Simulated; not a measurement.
# Ge2LuPt2, r2SCAN with spin-orbit coupling: a self-consistent calculation at fixed positions

Program: an electronic-structure code (development build), plane waves with its own PAW datasets. The cell is a known structure type with other elements put in, then strained and with its atoms displaced. It was generated, and needn't be a real material.

## Input

Lengths are in Å, energies in eV and positions fractional. Keys for the starting density, mixing and convergence are left out.

```yaml
crystal:
  lattice:
    - [-0.054286, 4.222032, -0.167968]
    - [4.299423, -0.054286, -0.083632]
    - [2.224053, 2.287695, -5.037027]
  atoms:
    - { symbol: Ge, position: [0.388735, 0.351759, 0.280556] }
    - { symbol: Ge, position: [0.661825, 0.620795, 0.724532] }
    - { symbol: Lu, position: [0.040903, 0.960177, 0.97026] }
    - { symbol: Pt, position: [0.726165, 0.211862, 0.51294] }
    - { symbol: Pt, position: [0.322699, 0.78871, 0.45377] }
kpoints:
  mp_grid: { grid: [5, 5, 4], shift: [0.0, 0.0, 0.5] }
magnetization:
  noncollinear: true
  spin_orbit: true
scf:
  occupations: { method: fermi_dirac }
hamiltonian:
  pseudopotentials: { kind: paw_fr }
  xc: r2scan
basis:
  ecutwfc: 500
```

## Result

- Free energy: -48345.5483 eV per cell, -9669.1097 eV per atom (its zero depends on the PAW datasets)
- Energy extrapolated to zero smearing: -48345.5134 eV per cell
- Valence electrons: 89
- k-points at the start of the run: 50
- Spin: spinor wavefunctions, with every site's spin moment under 0.01 μB

Electrons near each atom are the smooth valence density's integral over a sphere (radii in Å: Ge 1.40, Lu 1.40, Pt 1.40). The spheres may overlap, only waves up to 11 Å⁻¹ are summed, and the values aren't ionic charges.

| Atom | Electrons |
|---|---|
| Ge 1 | 13.81 |
| Ge 2 | 13.49 |
| Lu 3 | 22.76 |
| Pt 4 | 17.46 |
| Pt 5 | 17.48 |

Long-wave Fourier components of the smooth valence density, as its integral over the cell times exp(-iG·r), in electrons:

| h k l | d, Å | Re | Im |
|---|---|---|---|
| 0 0 1 | 4.896 | -12.2 | 0.96 |
| 0 1 1 | 3.995 | 2.58 | 7.23 |
| 1 0 1 | 3.988 | 8.94 | 0.91 |
| 0 1 0 | 3.875 | 10.7 | 3.58 |
| 1 0 0 | 3.758 | -3.18 | -1.45 |
| 1 -1 0 | 3.050 | 12.2 | -9.85 |
| 1 1 1 | 2.966 | 15.6 | 2.38 |
| 1 0 2 | 2.688 | 32.8 | -1.05 |
| 0 1 2 | 2.653 | 26.2 | 9.61 |
| 1 1 2 | 2.640 | 29.7 | 7.11 |
| 1 -1 1 | 2.624 | 31.0 | -5.08 |
| 1 -1 -1 | 2.555 | 25.8 | -13.6 |
| 0 1 -1 | 2.548 | 22.6 | 3.32 |
| 1 0 -1 | 2.483 | 36.2 | -10.7 |

This state isn't known to be the ground state.
